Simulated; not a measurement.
# O6Ti2B2, PBE: a self-consistent calculation at fixed positions

Program: an electronic-structure code (development build), plane waves with its own PAW datasets. The cell is disordered. It was generated, and needn't be a real material.

## Input

Lengths are in Å, energies in eV and positions fractional. Keys for the starting density, mixing and convergence are left out.

```yaml
crystal:
  lattice:
    - [4.545967, 0.316465, 1.288502]
    - [0.827416, 4.944896, 1.151154]
    - [0.11289, -0.957079, 4.304783]
  atoms:
    - { symbol: O, position: [0.942426, 0.705566, 0.435321] }
    - { symbol: O, position: [0.871752, 0.908067, 0.784929] }
    - { symbol: O, position: [0.188777, 0.128813, 0.233501] }
    - { symbol: O, position: [0.213469, 0.383007, 0.475776] }
    - { symbol: O, position: [0.130561, 0.85008, 0.062513] }
    - { symbol: O, position: [0.505158, 0.887231, 0.984266] }
    - { symbol: Ti, position: [0.406442, 0.758854, 0.51518] }
    - { symbol: Ti, position: [0.773392, 0.409919, 0.912159] }
    - { symbol: B, position: [0.745169, 0.058262, 0.31094] }
    - { symbol: B, position: [0.398821, 0.203035, 0.774426] }
kpoints:
  mp_grid: { grid: [4, 4, 4], shift: [0.0, 0.5, 0.5] }
magnetization:
  spin_polarized: false
scf:
  occupations: { method: fermi_dirac }
  lower_state_search: "off"
hamiltonian:
  pseudopotentials: { kind: paw }
  xc: pbe
basis:
  ecutwfc: 420
```

## Result

- Free energy: -8692.3180 eV per cell, -869.2318 eV per atom (its zero depends on the PAW datasets)
- Energy extrapolated to zero smearing: -8692.1957 eV per cell
- Valence electrons: 66
- k-points at the start of the run: 32
- Spin: not polarised

Electrons near each atom are the smooth valence density's integral over a sphere (radii in Å: O 0.95, Ti 1.40, B 1.15). The spheres may overlap, only waves up to 11 Å⁻¹ are summed, and the values aren't ionic charges.

| Atom | Electrons |
|---|---|
| O 1 | 5.49 |
| O 2 | 5.47 |
| O 3 | 5.48 |
| O 4 | 5.50 |
| O 5 | 5.54 |
| O 6 | 5.57 |
| Ti 7 | 10.69 |
| Ti 8 | 10.55 |
| B 9 | 2.39 |
| B 10 | 2.47 |

Long-wave Fourier components of the smooth valence density, as its integral over the cell times exp(-iG·r), in electrons:

| h k l | d, Å | Re | Im |
|---|---|---|---|
| 0 1 0 | 4.928 | 4.85 | 9.82 |
| 1 0 0 | 4.361 | 1.80 | -3.00 |
| 0 0 1 | 4.231 | -0.14 | 1.39 |
| 1 1 0 | 3.861 | 0.05 | -7.71 |
| 1 0 1 | 3.586 | -8.77 | 7.43 |
| 0 1 -1 | 3.324 | 6.16 | -2.47 |
| 1 1 1 | 3.181 | 3.93 | -4.41 |
| 0 1 1 | 3.107 | 3.96 | -8.41 |
| 1 -1 0 | 2.881 | -2.47 | -2.21 |
| 1 -1 1 | 2.681 | -5.27 | -12.7 |
| 1 0 -1 | 2.681 | 10.3 | 11.6 |
| 1 1 -1 | 2.608 | 6.25 | -8.85 |
| 1 2 0 | 2.470 | -1.18 | 6.69 |
| 0 2 0 | 2.464 | -5.69 | 13.8 |

This state isn't known to be the ground state.
